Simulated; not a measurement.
# CoS4Mo2, LDA: a self-consistent calculation at fixed positions

Program: an electronic-structure code (development build), plane waves with its own PAW datasets. The cell is strained, with displaced atoms. It was generated, and needn't be a real material.

## Input

Lengths are in Å, energies in eV and positions fractional. Keys for the starting density, mixing and convergence are left out.

```yaml
crystal:
  lattice:
    - [-0.003327, 3.323888, -0.023959]
    - [3.73403, -1.703437, 5.243395]
    - [2.879025, 0.034847, -5.23079]
  atoms:
    - { symbol: Co, position: [0.988129, 0.986147, 0.003645] }
    - { symbol: S, position: [0.368677, 0.72727, 0.996414] }
    - { symbol: S, position: [0.639493, 0.272886, 0.945074] }
    - { symbol: S, position: [0.173977, 0.235077, 0.446981] }
    - { symbol: S, position: [0.88194, 0.742748, 0.564274] }
    - { symbol: Mo, position: [0.203661, 0.486779, 0.252276] }
    - { symbol: Mo, position: [0.802487, 0.492071, 0.666359] }
kpoints:
  mp_grid: { grid: [6, 3, 4], shift: [0.0, 0.0, 0.0] }
magnetization:
  spin_polarized: false
scf:
  occupations: { method: tetrahedron }
  lower_state_search: "off"
hamiltonian:
  pseudopotentials: { kind: paw }
  xc: lda
basis:
  ecutwfc: 420
```

## Result

- Free energy: -18228.9214 eV per cell, -2604.1316 eV per atom (its zero depends on the PAW datasets)
- Valence electrons: 69
- k-points at the start of the run: 38
- Spin: not polarised

Electrons near each atom are the smooth valence density's integral over a sphere (radii in Å: Co 1.39, S 1.32, Mo 1.40). The spheres may overlap, only waves up to 11 Å⁻¹ are summed, and the values aren't ionic charges.

| Atom | Electrons |
|---|---|
| Co 1 | 16.69 |
| S 2 | 5.49 |
| S 3 | 5.46 |
| S 4 | 5.65 |
| S 5 | 6.02 |
| Mo 6 | 12.86 |
| Mo 7 | 13.49 |

Long-wave Fourier components of the smooth valence density, as its integral over the cell times exp(-iG·r), in electrons:

| h k l | d, Å | Re | Im |
|---|---|---|---|
| 0 1 0 | 5.792 | -8.96 | -0.19 |
| 0 0 1 | 5.382 | 9.71 | 0.05 |
| 0 1 -1 | 5.231 | 21.7 | 1.29 |
| 0 1 1 | 3.295 | 15.0 | 2.10 |
| 1 -1 0 | 3.202 | 8.95 | -0.84 |
| 0 2 -1 | 3.191 | 7.99 | 5.02 |
| 1 0 0 | 3.187 | 17.7 | 0.43 |
| 0 1 -2 | 2.983 | 18.6 | -3.63 |
| 1 -1 1 | 2.918 | 22.1 | 2.47 |
| 0 2 0 | 2.896 | 17.4 | 3.50 |
| 1 0 -1 | 2.889 | 20.3 | -1.46 |
| 0 0 2 | 2.691 | 8.55 | -5.13 |
| 1 0 1 | 2.616 | -7.50 | -2.31 |
| 0 2 -2 | 2.615 | -4.68 | 7.21 |

This state isn't known to be the ground state.
